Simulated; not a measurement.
# Co2DyIn, r2SCAN: a self-consistent calculation at fixed positions

Program: an electronic-structure code (development build), plane waves with its own PAW datasets. The cell is a known structure type with other elements put in, then strained and with its atoms displaced. It was generated, and needn't be a real material.

## Input

Lengths are in Å, energies in eV and positions fractional. Keys for the starting density, mixing and convergence are left out.

```yaml
crystal:
  lattice:
    - [-0.008728, 3.117303, 3.081557]
    - [3.139055, -0.013088, 3.085917]
    - [3.123864, 3.106472, 0.002103]
  atoms:
    - { symbol: Co, position: [0.254738, 0.238604, 0.254281], spin: 3.0 }
    - { symbol: Co, position: [0.728005, 0.779569, 0.729413], spin: 3.0 }
    - { symbol: Dy, position: [0.996291, 0.030435, 0.985947], spin: 5.0 }
    - { symbol: In, position: [0.532242, 0.503724, 0.503233] }
kpoints:
  mp_grid: { grid: [5, 5, 5], shift: [0.0, 0.0, 0.5] }
magnetization:
  spin_polarized: true
scf:
  occupations: { method: fermi_dirac }
hamiltonian:
  pseudopotentials: { kind: paw }
  xc: r2scan
basis:
  ecutwfc: 500
```

## Result

- Free energy: -26492.7138 eV per cell, -6623.1785 eV per atom (its zero depends on the PAW datasets)
- Energy extrapolated to zero smearing: -26492.6439 eV per cell
- Valence electrons: 67
- k-points at the start of the run: 63
- Spin: collinear
- Total spin moment of the cell: about 6.4 μB

Electrons near each atom are the smooth valence density's integral over a sphere (radii in Å: Co 1.39, Dy 1.40, In 1.40). The spheres may overlap, only waves up to 11 Å⁻¹ are summed, and the values aren't ionic charges. The spin moments are the program's own, from other spheres that don't overlap.

| Atom | Electrons | Spin moment, μB |
|---|---|---|
| Co 1 | 16.84 | 0.99 |
| Co 2 | 16.85 | 0.99 |
| Dy 3 | 18.15 | 4.84 |
| In 4 | 11.87 | -0.03 |

Long-wave Fourier components of the smooth valence density, as its integral over the cell times exp(-iG·r), in electrons:

| h k l | d, Å | Re | Im |
|---|---|---|---|
| 0 1 0 | 3.606 | 8.70 | -2.70 |
| 1 0 0 | 3.599 | 3.26 | 1.97 |
| 1 1 1 | 3.586 | 6.54 | 1.05 |
| 0 0 1 | 3.583 | 3.18 | 1.31 |
| 0 1 1 | 3.136 | -5.08 | -1.53 |
| 1 0 1 | 3.118 | -4.84 | -3.00 |
| 1 1 0 | 3.083 | -5.43 | -3.82 |
| 1 -1 0 | 2.220 | 35.0 | 3.33 |
| 1 1 2 | 2.203 | 35.2 | 0.72 |
| 1 2 1 | 2.201 | 34.9 | -4.14 |
| 1 0 -1 | 2.196 | 35.4 | -1.52 |
| 0 1 -1 | 2.193 | 34.5 | -4.81 |
| 2 1 1 | 2.192 | 34.6 | -0.74 |
| 0 2 1 | 1.892 | -0.02 | -1.78 |

This state isn't known to be the ground state. An open f shell has many self-consistent states, and a run often ends in a higher one.
